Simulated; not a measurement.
# Nb3Mn3Si3, a composed functional: a self-consistent calculation at fixed positions

Program: an electronic-structure code (development build), plane waves with its own PAW datasets. The cell is a slab in vacuum. It was generated, and needn't be a real material.

## Input

Lengths are in Å, energies in eV and positions fractional. Keys for the starting density, mixing and convergence are left out.

```yaml
crystal:
  lattice:
    - [6.618109, 0.0, 0.0]
    - [3.437375, -5.411962, 0.0]
    - [0.0, 0.0, 10.794213]
  atoms:
    - { symbol: Nb, position: [0.01864, 0.581781, 0.07787], spin: 1.0 }
    - { symbol: Nb, position: [0.40509, 0.996018, 0.088233], spin: 1.0 }
    - { symbol: Nb, position: [0.59468, 0.406232, 0.081009], spin: 1.0 }
    - { symbol: Mn, position: [0.021641, 0.220791, 0.236993], spin: 4.5 }
    - { symbol: Mn, position: [0.756837, 0.990411, 0.239545], spin: 4.5 }
    - { symbol: Mn, position: [0.246513, 0.754448, 0.250676], spin: 4.5 }
    - { symbol: Si, position: [0.659545, 0.669854, 0.248311] }
    - { symbol: Si, position: [0.34083, 0.324701, 0.248623] }
    - { symbol: Si, position: [0.995255, 0.010833, 0.082112] }
kpoints:
  mp_grid: { grid: [3, 4, 1], shift: [0.0, 0.0, 0.0] }
magnetization:
  spin_polarized: true
scf:
  occupations: { method: fermi_dirac }
hamiltonian:
  pseudopotentials: { kind: paw }
  xc: { exchange: { rpbe: 0.46, b88: 0.54 }, correlation: pbe }
basis:
  ecutwfc: 420
```

## Result

- Free energy: -27313.7640 eV per cell, -3034.8627 eV per atom (its zero depends on the PAW datasets)
- Energy extrapolated to zero smearing: -27313.5861 eV per cell
- Valence electrons: 96
- k-points at the start of the run: 7
- Spin: collinear
- Total spin moment of the cell: about 7.9 μB

Electrons near each atom are the smooth valence density's integral over a sphere (radii in Å: Nb 1.40, Mn 1.40, Si 1.40). The spheres may overlap, only waves up to 11 Å⁻¹ are summed, and the values aren't ionic charges. The spin moments are the program's own, from other spheres that don't overlap.

| Atom | Electrons | Spin moment, μB |
|---|---|---|
| Nb 1 | 11.15 | -0.44 |
| Nb 2 | 11.30 | -0.33 |
| Nb 3 | 11.22 | -0.30 |
| Mn 4 | 14.61 | 2.62 |
| Mn 5 | 14.51 | 2.92 |
| Mn 6 | 14.47 | 3.02 |
| Si 7 | 3.48 | -0.06 |
| Si 8 | 3.53 | -0.06 |
| Si 9 | 3.82 | -0.01 |

Long-wave Fourier components of the smooth valence density, as the integral over the cell of the density times exp(-iG·r), in electrons:

| h k l | d, Å | Re | Im |
|---|---|---|---|
| 0 0 1 | 10.794 | 37.2 | -70.7 |
| 1 1 0 | 5.706 | 7.24 | -0.20 |
| 1 0 0 | 5.587 | 6.85 | -2.96 |
| 0 1 0 | 5.412 | 8.89 | 0.31 |
| 0 0 2 | 5.397 | -27.7 | -33.5 |
| 1 1 1 | 5.044 | -3.47 | -8.89 |
| 1 1 -1 | 5.044 | -2.53 | 8.71 |
| 1 0 1 | 4.961 | -4.62 | -8.41 |
| 1 0 -1 | 4.961 | 0.40 | 8.21 |
| 0 1 1 | 4.838 | -2.41 | -12.9 |
| 0 1 -1 | 4.838 | -3.63 | 9.95 |
| 1 1 2 | 3.921 | -12.6 | 3.71 |
| 1 1 -2 | 3.921 | -11.0 | -2.51 |
| 1 0 2 | 3.882 | -11.0 | 3.32 |

This state isn't known to be the ground state.
